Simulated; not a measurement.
# Fe2Rb2S4, r2SCAN +U: a self-consistent calculation at fixed positions

Program: an electronic-structure code (development build), plane waves with its own PAW datasets. The cell matches entry 1008342 of the Crystallography Open Database, at 1.040 times its volume per atom.

## Input

Lengths are in Å, energies in eV and positions fractional. Keys for the starting density, mixing and convergence are left out.

```yaml
crystal:
  lattice:
    - [3.64132329, 5.8851767, 0.0]
    - [3.64132329, -5.8851767, 0.0]
    - [2.08031043, 0.0, -5.09766013]
  atoms:
    - { symbol: Fe, position: [0.0, 0.0, 0.75] }
    - { symbol: Fe, position: [0.0, 0.0, 0.25] }
    - { symbol: Rb, position: [0.354, 0.646, 0.75] }
    - { symbol: Rb, position: [0.646, 0.354, 0.25] }
    - { symbol: S, position: [0.299, 0.079, 0.93] }
    - { symbol: S, position: [0.921, 0.701, 0.57] }
    - { symbol: S, position: [0.701, 0.921, 0.07] }
    - { symbol: S, position: [0.079, 0.299, 0.43] }
kpoints:
  mp_grid: { grid: [3, 3, 4], shift: [0.0, 0.0, 0.0] }
magnetization:
  spin_polarized: true
scf:
  occupations: { method: tetrahedron }
hamiltonian:
  pseudopotentials: { kind: paw }
  xc: r2scan
  hubbard:
    projectors: all-electron-ortho-atomic
    sites: [{ species: Fe, l: d, u_eff: 1.31 }]
basis:
  ecutwfc: 500
```

## Result

- Free energy: -19157.7758 eV per cell, -2394.7220 eV per atom (its zero depends on the PAW datasets)
- Valence electrons: 74
- k-points at the start of the run: 19 (the crystal's symmetry wasn't imposed)
- Spin: collinear
- Total spin moment of the cell: about 0.0 μB

Electrons near each atom are the smooth valence density's integral over a sphere (radii in Å: Fe 1.40, Rb 1.40, S 1.32). The spheres may overlap, only waves up to 11 Å⁻¹ are summed, and the values aren't ionic charges. The spin moments are the program's own, from other spheres that don't overlap.

| Atom | Electrons | Spin moment, μB |
|---|---|---|
| Fe 1 | 15.65 | -3.45 |
| Fe 2 | 15.65 | 3.45 |
| Rb 3 | 7.45 | 0.00 |
| Rb 4 | 7.45 | 0.00 |
| S 5 | 5.39 | 0.03 |
| S 6 | 5.39 | 0.03 |
| S 7 | 5.39 | -0.03 |
| S 8 | 5.39 | -0.03 |

Long-wave Fourier components of the smooth valence density, as its integral over the cell times exp(-iG·r), in electrons:

| h k l | d, Å | Re | Im |
|---|---|---|---|
| 1 -1 0 | 5.885 | 28.7 | 0.00 |
| 0 1 0 | 5.851 | 25.8 | 0.00 |
| 1 0 0 | 5.851 | 25.8 | 0.00 |
| 0 1 1 | 4.677 | -2.19 | 0.00 |
| 1 0 1 | 4.677 | 2.19 | 0.00 |
| 1 -1 1 | 3.853 | -4.21 | 0.00 |
| 1 -1 -1 | 3.853 | 4.21 | 0.00 |
| 1 -2 0 | 3.391 | 30.4 | 0.00 |
| 2 -1 0 | 3.391 | 30.4 | 0.00 |
| 1 1 0 | 3.371 | 24.4 | 0.00 |
| 0 1 -1 | 3.339 | 15.5 | 0.00 |
| 1 0 -1 | 3.339 | -15.5 | 0.00 |
| 1 -2 -1 | 3.109 | 3.44 | 0.00 |
| 2 -1 1 | 3.109 | -3.44 | 0.00 |

This state isn't known to be the ground state.
